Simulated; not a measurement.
# As2CuLa, PBE: a self-consistent calculation at fixed positions

Program: an electronic-structure code (development build), plane waves with its own PAW datasets. The cell is a known structure type with other elements put in, at an estimated volume. It was generated, and needn't be a real material.

## Input

Lengths are in Å, energies in eV and positions fractional. Keys for the starting density, mixing and convergence are left out.

```yaml
crystal:
  lattice:
    - [0.0, 3.834227, 3.834227]
    - [3.834227, 0.0, 3.834227]
    - [3.834227, 3.834227, 0.0]
  atoms:
    - { symbol: As, position: [0.25, 0.25, 0.25] }
    - { symbol: As, position: [0.75, 0.75, 0.75] }
    - { symbol: Cu, position: [0.5, 0.5, 0.5] }
    - { symbol: La, position: [0.0, 0.0, 0.0] }
kpoints:
  mp_grid: { grid: [4, 4, 4], shift: [0.0, 0.0, 0.0] }
magnetization:
  spin_polarized: false
scf:
  occupations: { method: fermi_dirac }
  lower_state_search: "off"
hamiltonian:
  pseudopotentials: { kind: paw }
  xc: pbe
basis:
  ecutwfc: 420
```

## Result

- Free energy: -22587.8584 eV per cell, -5646.9646 eV per atom (its zero depends on the PAW datasets)
- Energy extrapolated to zero smearing: -22587.7711 eV per cell
- Valence electrons: 60
- k-points at the start of the run: 8
- Spin: not polarised

Electrons near each atom are the smooth valence density's integral over a sphere (radii in Å: As 1.40, Cu 1.40, La 1.40). The spheres may overlap, only waves up to 11 Å⁻¹ are summed, and the values aren't ionic charges.

| Atom | Electrons |
|---|---|
| As 1 | 13.73 |
| As 2 | 13.73 |
| Cu 3 | 17.96 |
| La 4 | 8.05 |

Long-wave Fourier components of the smooth valence density, as the integral over the cell of the density times exp(-iG·r), in electrons:

| h k l | d, Å | Re | Im |
|---|---|---|---|
| 0 1 0 | 4.427 | -10.1 | 0.00 |
| 1 0 0 | 4.427 | -10.1 | 0.00 |
| 0 0 1 | 4.427 | -10.1 | 0.00 |
| 1 1 1 | 4.427 | -10.1 | 0.00 |
| 1 1 0 | 3.834 | -1.57 | 0.00 |
| 0 1 1 | 3.834 | -1.57 | 0.00 |
| 1 0 1 | 3.834 | -1.57 | 0.00 |
| 1 -1 0 | 2.711 | 35.8 | 0.00 |
| 0 1 -1 | 2.711 | 35.8 | 0.00 |
| 1 0 -1 | 2.711 | 35.8 | 0.00 |
| 1 2 1 | 2.711 | 35.8 | 0.00 |
| 2 1 1 | 2.711 | 35.8 | 0.00 |
| 1 1 2 | 2.711 | 35.8 | 0.00 |
| 0 2 1 | 2.312 | -10.3 | 0.00 |

This state isn't known to be the ground state.
